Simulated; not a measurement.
# LaO3Co, HSE06: a self-consistent calculation at fixed positions

Program: an electronic-structure code (development build), plane waves with its own PAW datasets. The cell is a known structure type with other elements put in, at an estimated volume. It was generated, and needn't be a real material.

## Input

Lengths are in Å, energies in eV and positions fractional. Keys for the starting density, mixing and convergence are left out.

```yaml
crystal:
  lattice:
    - [3.769968, 0.0, 0.0]
    - [0.0, 3.769968, 0.0]
    - [0.0, 0.0, 3.769968]
  atoms:
    - { symbol: La, position: [0.0, 0.0, 0.0] }
    - { symbol: O, position: [0.5, 0.5, 0.0] }
    - { symbol: O, position: [0.0, 0.5, 0.5] }
    - { symbol: O, position: [0.5, 0.0, 0.5] }
    - { symbol: Co, position: [0.5, 0.5, 0.5], spin: 3.0 }
kpoints:
  mp_grid: { grid: [5, 5, 5], shift: [0, 0, 0] }
magnetization:
  spin_polarized: true
scf:
  occupations: { method: methfessel_paxton, width: 0.1133 }
hamiltonian:
  pseudopotentials: { kind: paw }
  xc: hse06
basis:
  ecutwfc: 420
```

## Result

- Free energy: -13084.8237 eV per cell, -2616.9647 eV per atom (its zero depends on the PAW datasets)
- Energy extrapolated to zero smearing: -13084.8237 eV per cell
- Valence electrons: 46
- k-points at the start of the run: 10
- Spin: collinear, with every site's spin moment under 0.01 μB

Electrons near each atom are the smooth valence density's integral over a sphere (radii in Å: La 1.40, O 0.95, Co 1.39). The spheres may overlap, only waves up to 11 Å⁻¹ are summed, and the values aren't ionic charges.

| Atom | Electrons |
|---|---|
| La 1 | 8.11 |
| O 2 | 5.78 |
| O 3 | 5.78 |
| O 4 | 5.78 |
| Co 5 | 18.13 |

Long-wave Fourier components of the smooth valence density, as its integral over the cell times exp(-iG·r), in electrons:

| h k l | d, Å | Re | Im |
|---|---|---|---|
| 0 0 1 | 3.770 | -13.2 | 0.00 |
| 0 1 0 | 3.770 | -13.2 | 0.00 |
| 1 0 0 | 3.770 | -13.2 | 0.00 |
| 0 1 1 | 2.666 | 10.6 | 0.00 |
| 0 1 -1 | 2.666 | 10.6 | 0.00 |
| 1 0 1 | 2.666 | 10.6 | 0.00 |
| 1 0 -1 | 2.666 | 10.6 | 0.00 |
| 1 1 0 | 2.666 | 10.6 | 0.00 |
| 1 -1 0 | 2.666 | 10.6 | 0.00 |
| 1 1 1 | 2.177 | 1.93 | 0.00 |
| 1 1 -1 | 2.177 | 1.93 | 0.00 |
| 1 -1 1 | 2.177 | 1.93 | 0.00 |
| 1 -1 -1 | 2.177 | 1.93 | 0.00 |
| 0 0 2 | 1.885 | 18.4 | 0.00 |

This state isn't known to be the ground state. A hybrid can settle in a wrong state on a partly filled d or f shell, so these values are doubtful.
